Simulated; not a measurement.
# H8Ru2Mg4, r2SCAN: a self-consistent calculation at fixed positions

Program: an electronic-structure code (development build), plane waves with its own PAW datasets. The cell is a slab in vacuum. It was generated, and needn't be a real material.

## Input

Lengths are in Å, energies in eV and positions fractional. Keys for the starting density, mixing and convergence are left out.

```yaml
crystal:
  lattice:
    - [5.295359, 0.0, 0.0]
    - [-0.181639, 4.851956, 0.0]
    - [0.0, 0.0, 18.508871]
  atoms:
    - { symbol: H, position: [0.488024, 0.494118, 0.286958] }
    - { symbol: H, position: [0.184695, 0.047946, 0.121166] }
    - { symbol: H, position: [0.225272, 0.464628, 0.116487] }
    - { symbol: H, position: [0.493241, 0.976324, 0.277263] }
    - { symbol: Ru, position: [0.687418, 0.737042, 0.236472] }
    - { symbol: Ru, position: [0.003733, 0.27621, 0.169831] }
    - { symbol: H, position: [0.551873, 0.761149, 0.173129] }
    - { symbol: H, position: [0.181609, 0.199747, 0.238376] }
    - { symbol: H, position: [0.796724, 0.254008, 0.105158] }
    - { symbol: H, position: [0.12035, 0.739871, 0.00889] }
    - { symbol: Mg, position: [0.832344, 0.753418, 0.098892] }
    - { symbol: Mg, position: [0.019833, 0.285488, 0.007857] }
    - { symbol: Mg, position: [0.498215, 0.246048, 0.172117] }
    - { symbol: Mg, position: [0.167756, 0.734106, 0.236612] }
kpoints:
  mp_grid: { grid: [4, 4, 1], shift: [0.5, 0.5, 0.0] }
magnetization:
  spin_polarized: false
scf:
  occupations: { method: methfessel_paxton, width: 0.1746 }
  lower_state_search: "off"
hamiltonian:
  pseudopotentials: { kind: paw }
  xc: r2scan
basis:
  ecutwfc: 500
```

## Result

- Free energy: -19611.6284 eV per cell, -1400.8306 eV per atom (its zero depends on the PAW datasets)
- Energy extrapolated to zero smearing: -19611.6288 eV per cell
- Valence electrons: 80
- k-points at the start of the run: 8
- Spin: not polarised

Electrons near each atom are the smooth valence density's integral over a sphere (radii in Å: H 0.66, Ru 1.40, Mg 1.40). The spheres may overlap, only waves up to 11 Å⁻¹ are summed, and the values aren't ionic charges.

| Atom | Electrons |
|---|---|
| H 1 | 0.62 |
| H 2 | 0.67 |
| H 3 | 0.66 |
| H 4 | 0.66 |
| Ru 5 | 15.54 |
| Ru 6 | 15.56 |
| H 7 | 0.93 |
| H 8 | 0.71 |
| H 9 | 0.74 |
| H 10 | 0.57 |
| Mg 11 | 8.91 |
| Mg 12 | 8.66 |
| Mg 13 | 9.11 |
| Mg 14 | 9.03 |

Long-wave Fourier components of the smooth valence density, as the integral over the cell of the density times exp(-iG·r), in electrons:

| h k l | d, Å | Re | Im |
|---|---|---|---|
| 0 0 1 | 18.509 | 35.6 | -60.1 |
| 0 0 2 | 9.254 | -27.3 | -37.9 |
| 0 0 3 | 6.170 | -23.4 | 14.4 |
| 1 0 0 | 5.292 | 15.9 | 8.90 |
| 1 0 1 | 5.088 | 23.1 | -0.48 |
| 1 0 -1 | 5.088 | 8.03 | 8.55 |
| 0 1 0 | 4.852 | -5.34 | -0.03 |
| 0 1 1 | 4.693 | 3.24 | -5.88 |
| 0 1 -1 | 4.693 | -8.83 | -12.5 |
| 0 0 4 | 4.627 | 12.9 | 18.9 |
| 1 0 2 | 4.594 | 17.0 | -12.6 |
| 1 0 -2 | 4.594 | 4.20 | 6.62 |
| 0 1 2 | 4.297 | -6.63 | -11.4 |
| 0 1 -2 | 4.297 | 7.97 | -15.0 |

This state isn't known to be the ground state.
